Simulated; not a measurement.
# NaRhRb2F6, a composed functional: a self-consistent calculation at fixed positions

Program: an electronic-structure code (development build), plane waves with its own PAW datasets. The cell is strained, with displaced atoms. It was generated, and needn't be a real material.

## Input

Lengths are in Å, energies in eV and positions fractional. Keys for the starting density, mixing and convergence are left out.

```yaml
crystal:
  lattice:
    - [0.022865, 4.231588, 4.074219]
    - [3.986801, -0.00465, 4.101734]
    - [3.932283, 4.204584, 0.049868]
  atoms:
    - { symbol: Na, position: [0.487024, 0.513548, 0.508048] }
    - { symbol: Rh, position: [0.019577, 0.004994, 0.98869] }
    - { symbol: Rb, position: [0.230925, 0.22828, 0.297962] }
    - { symbol: Rb, position: [0.754492, 0.759768, 0.737666] }
    - { symbol: F, position: [0.756498, 0.251164, 0.244189] }
    - { symbol: F, position: [0.228387, 0.802915, 0.204497] }
    - { symbol: F, position: [0.207033, 0.79122, 0.749562] }
    - { symbol: F, position: [0.78773, 0.204425, 0.765976] }
    - { symbol: F, position: [0.226416, 0.232378, 0.792981] }
    - { symbol: F, position: [0.762779, 0.757086, 0.248461] }
kpoints:
  mp_grid: { grid: [4, 4, 4], shift: [0.5, 0.0, 0.0] }
magnetization:
  spin_polarized: false
scf:
  occupations: { method: fermi_dirac }
  lower_state_search: "off"
hamiltonian:
  pseudopotentials: { kind: paw }
  xc:
    exchange: { pbe: { weight: 1.0, kappa: 0.87, mu: 0.2195 } }
    correlation: pbe
basis:
  ecutwfc: 420
```

## Result

- Free energy: -19283.9734 eV per cell, -1928.3973 eV per atom (its zero depends on the PAW datasets)
- Energy extrapolated to zero smearing: -19283.9734 eV per cell
- Valence electrons: 86
- k-points at the start of the run: 32
- Spin: not polarised

Electrons near each atom are the smooth valence density's integral over a sphere (radii in Å: Na 1.40, Rh 1.40, Rb 1.40, F 0.96). The spheres may overlap, only waves up to 11 Å⁻¹ are summed, and the values aren't ionic charges.

| Atom | Electrons |
|---|---|
| Na 1 | 8.72 |
| Rh 2 | 17.84 |
| Rb 3 | 7.54 |
| Rb 4 | 7.51 |
| F 5 | 6.75 |
| F 6 | 6.84 |
| F 7 | 6.84 |
| F 8 | 6.77 |
| F 9 | 6.85 |
| F 10 | 6.73 |

Long-wave Fourier components of the smooth valence density, as its integral over the cell times exp(-iG·r), in electrons:

| h k l | d, Å | Re | Im |
|---|---|---|---|
| 0 1 0 | 4.738 | 13.7 | -0.02 |
| 1 1 1 | 4.730 | 7.54 | -0.69 |
| 1 0 0 | 4.691 | 12.6 | -1.96 |
| 0 0 1 | 4.651 | 7.96 | 1.53 |
| 1 0 1 | 4.220 | 22.0 | 0.30 |
| 1 1 0 | 4.062 | 21.3 | -4.88 |
| 0 1 1 | 3.947 | 21.1 | 1.38 |
| 2 1 1 | 2.935 | 14.3 | 0.07 |
| 0 1 -1 | 2.919 | 15.2 | -2.41 |
| 1 -1 0 | 2.894 | 15.8 | -2.07 |
| 1 1 2 | 2.872 | 13.8 | -5.33 |
| 1 2 1 | 2.859 | 13.6 | -0.32 |
| 1 0 -1 | 2.804 | 13.4 | -4.11 |
| 1 -1 1 | 2.526 | -1.29 | -0.62 |

This state isn't known to be the ground state.
